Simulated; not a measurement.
# Y11H22, a composed functional: a self-consistent calculation at fixed positions

Program: an electronic-structure code (development build), plane waves with its own PAW datasets. The cell is a slab in vacuum. It was generated, and needn't be a real material.

## Input

Lengths are in Å, energies in eV and positions fractional. Keys for the starting density, mixing and convergence are left out.

```yaml
crystal:
  lattice:
    - [3.675735, 0.0, 0.0]
    - [1.785883, -3.250696, 0.0]
    - [0.0, 0.0, 48.43693507]
  atoms:
    - { symbol: "Y", position: [0.198821, 0.153935, 0.18963037] }
    - { symbol: "Y", position: [0.530493, 0.54684, 0.25404283] }
    - { symbol: "Y", position: [0.906179, 0.823356, 0.31700697] }
    - { symbol: "Y", position: [0.292912, 0.159007, 0.37762201] }
    - { symbol: "Y", position: [0.625928, 0.5543, 0.43625669] }
    - { symbol: "Y", position: [0.949269, 0.848381, 0.49819713] }
    - { symbol: "Y", position: [0.301611, 0.210637, 0.56407251] }
    - { symbol: "Y", position: [0.711284, 0.55563, 0.62219835] }
    - { symbol: "Y", position: [0.071574, 0.887284, 0.68375286] }
    - { symbol: "Y", position: [0.424239, 0.257647, 0.74685968] }
    - { symbol: "Y", position: [0.799829, 0.575912, 0.80622583] }
    - { symbol: H, position: [0.484099, 0.486095, 0.20446761] }
    - { symbol: H, position: [0.879874, 0.837259, 0.26787355] }
    - { symbol: H, position: [0.257878, 0.167853, 0.33388044] }
    - { symbol: H, position: [0.607058, 0.527362, 0.39046342] }
    - { symbol: H, position: [0.948557, 0.858101, 0.4553022] }
    - { symbol: H, position: [0.301018, 0.223677, 0.51405893] }
    - { symbol: H, position: [0.704189, 0.551645, 0.5760647] }
    - { symbol: H, position: [0.065869, 0.849597, 0.63577465] }
    - { symbol: H, position: [0.3923, 0.256938, 0.69696386] }
    - { symbol: H, position: [0.782088, 0.54851, 0.76028471] }
    - { symbol: H, position: [0.116098, 0.877926, 0.82451408] }
    - { symbol: H, position: [0.854102, 0.789225, 0.17548592] }
    - { symbol: H, position: [0.233194, 0.149263, 0.2390397] }
    - { symbol: H, position: [0.571806, 0.476887, 0.30210699] }
    - { symbol: H, position: [0.923519, 0.837024, 0.35817425] }
    - { symbol: H, position: [0.272955, 0.180212, 0.42221108] }
    - { symbol: H, position: [0.629063, 0.519364, 0.48404666] }
    - { symbol: H, position: [0.029506, 0.880693, 0.54611087] }
    - { symbol: H, position: [0.386487, 0.187022, 0.60508679] }
    - { symbol: H, position: [0.747536, 0.54681, 0.67065789] }
    - { symbol: H, position: [0.100415, 0.915501, 0.7275821] }
    - { symbol: H, position: [0.461375, 0.220153, 0.7889733] }
kpoints:
  mp_grid: { grid: [6, 6, 1], shift: [0.5, 0.0, 0.0] }
magnetization:
  spin_polarized: false
scf:
  occupations: { method: cold, width: 0.0435 }
  lower_state_search: "off"
hamiltonian:
  pseudopotentials: { kind: paw }
  xc:
    exchange: { pbe: { weight: 1.0, kappa: 1.109, mu: 0.2458 } }
    correlation: lda
efield:
  axis: 3
  dipole_correction: true
  amplitude: -0.274
basis:
  ecutwfc: 420
```

## Result

- Free energy: -43428.3931 eV per cell, -1316.0119 eV per atom (its zero depends on the PAW datasets)
- Energy extrapolated to zero smearing: -43428.3929 eV per cell
- Valence electrons: 143
- k-points at the start of the run: 18
- Spin: not polarised

Electrons near each atom are the smooth valence density's integral over a sphere (radii in Å: Y 1.40, H 0.66). The spheres may overlap, only waves up to 11 Å⁻¹ are summed, and the values aren't ionic charges.

| Atom | Electrons |
|---|---|
| Y 1 | 8.84 |
| Y 2 | 8.86 |
| Y 3 | 8.91 |
| Y 4 | 8.92 |
| Y 5 | 8.89 |
| Y 6 | 8.89 |
| Y 7 | 8.95 |
| Y 8 | 8.90 |
| Y 9 | 8.91 |
| Y 10 | 8.89 |
| Y 11 | 8.84 |
| H 12 | 0.73 |
| H 13 | 0.74 |
| H 14 | 0.74 |
| H 15 | 0.75 |
| H 16 | 0.74 |
| H 17 | 0.73 |
| H 18 | 0.76 |
| H 19 | 0.74 |
| H 20 | 0.73 |
| H 21 | 0.74 |
| H 22 | 0.70 |
| H 23 | 0.71 |
| H 24 | 0.73 |
| H 25 | 0.73 |
| H 26 | 0.75 |
| H 27 | 0.75 |
| H 28 | 0.74 |
| H 29 | 0.73 |
| H 30 | 0.76 |
| H 31 | 0.74 |
| H 32 | 0.73 |
| H 33 | 0.75 |

Long-wave Fourier components of the smooth valence density, as the integral over the cell of the density times exp(-iG·r), in electrons:

| h k l | d, Å | Re | Im |
|---|---|---|---|
| 0 0 1 | 48.437 | -57.3 | 0.00 |
| 0 0 2 | 24.218 | -30.2 | -0.07 |
| 0 0 3 | 16.146 | -1.49 | -1.21 |
| 0 0 4 | 12.109 | 11.6 | 0.34 |
| 0 0 5 | 9.687 | 15.4 | 1.26 |
| 0 0 6 | 8.073 | 1.64 | 1.42 |
| 0 0 7 | 6.920 | -7.65 | -2.26 |
| 0 0 8 | 6.055 | -9.75 | -0.34 |
| 0 0 9 | 5.382 | -3.22 | -2.02 |
| 0 0 10 | 4.844 | 7.26 | 3.66 |
| 0 0 11 | 4.403 | 6.18 | 1.32 |
| 0 0 12 | 4.036 | 8.86 | -1.28 |
| 0 0 13 | 3.726 | -9.16 | -3.65 |
| 0 0 14 | 3.460 | -15.9 | 1.80 |

This state isn't known to be the ground state.
